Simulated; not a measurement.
# HgIn, a composed functional: a self-consistent calculation at fixed positions

Program: an electronic-structure code (development build), plane waves with its own PAW datasets. The cell matches entry 1523810 of the Crystallography Open Database, at 0.975 times its volume per atom.

## Input

Lengths are in Å, energies in eV and positions fractional. Keys for the starting density, mixing and convergence are left out.

```yaml
crystal:
  lattice:
    - [1.772884, 3.070719, 0.0]
    - [-1.772884, 3.070719, 0.0]
    - [0.0, -2.047146, 4.319174]
  atoms:
    - { symbol: Hg, position: [0.0, 0.0, 0.0] }
    - { symbol: In, position: [0.5, 0.5, 0.5] }
kpoints:
  mp_grid: { grid: [6, 6, 4], shift: [0.0, 0.0, 0.0] }
magnetization:
  spin_polarized: false
scf:
  occupations: { method: fermi_dirac }
  lower_state_search: "off"
hamiltonian:
  pseudopotentials: { kind: paw }
  xc: { exchange: pbe, correlation: lda }
basis:
  ecutwfc: 420
```

## Result

- Free energy: -19561.2702 eV per cell, -9780.6351 eV per atom (its zero depends on the PAW datasets)
- Energy extrapolated to zero smearing: -19561.2606 eV per cell
- Valence electrons: 33
- k-points at the start of the run: 47
- Spin: not polarised

Electrons near each atom are the smooth valence density's integral over a sphere (radii in Å: Hg 1.40, In 1.40). The spheres may overlap, only waves up to 11 Å⁻¹ are summed, and the values aren't ionic charges.

| Atom | Electrons |
|---|---|
| Hg 1 | 18.69 |
| In 2 | 11.49 |

Long-wave Fourier components of the smooth valence density, as its integral over the cell times exp(-iG·r), in electrons:

| h k l | d, Å | Re | Im |
|---|---|---|---|
| 0 0 1 | 4.319 | 6.03 | 0.00 |
| 0 1 0 | 2.988 | 4.95 | 0.00 |
| 1 0 0 | 2.988 | 4.95 | 0.00 |
| 1 1 -1 | 2.988 | 4.95 | 0.00 |
| 0 1 -1 | 2.775 | 18.7 | 0.00 |
| 1 0 -1 | 2.775 | 18.7 | 0.00 |
| 1 1 0 | 2.775 | 18.7 | 0.00 |
| 0 1 1 | 2.229 | 14.6 | 0.00 |
| 1 0 1 | 2.229 | 14.6 | 0.00 |
| 1 1 -2 | 2.229 | 14.6 | 0.00 |
| 0 0 2 | 2.160 | 13.9 | 0.00 |
| 0 1 -2 | 1.980 | 2.94 | 0.00 |
| 1 0 -2 | 1.980 | 2.94 | 0.00 |
| 1 1 1 | 1.980 | 2.94 | 0.00 |

This state isn't known to be the ground state.
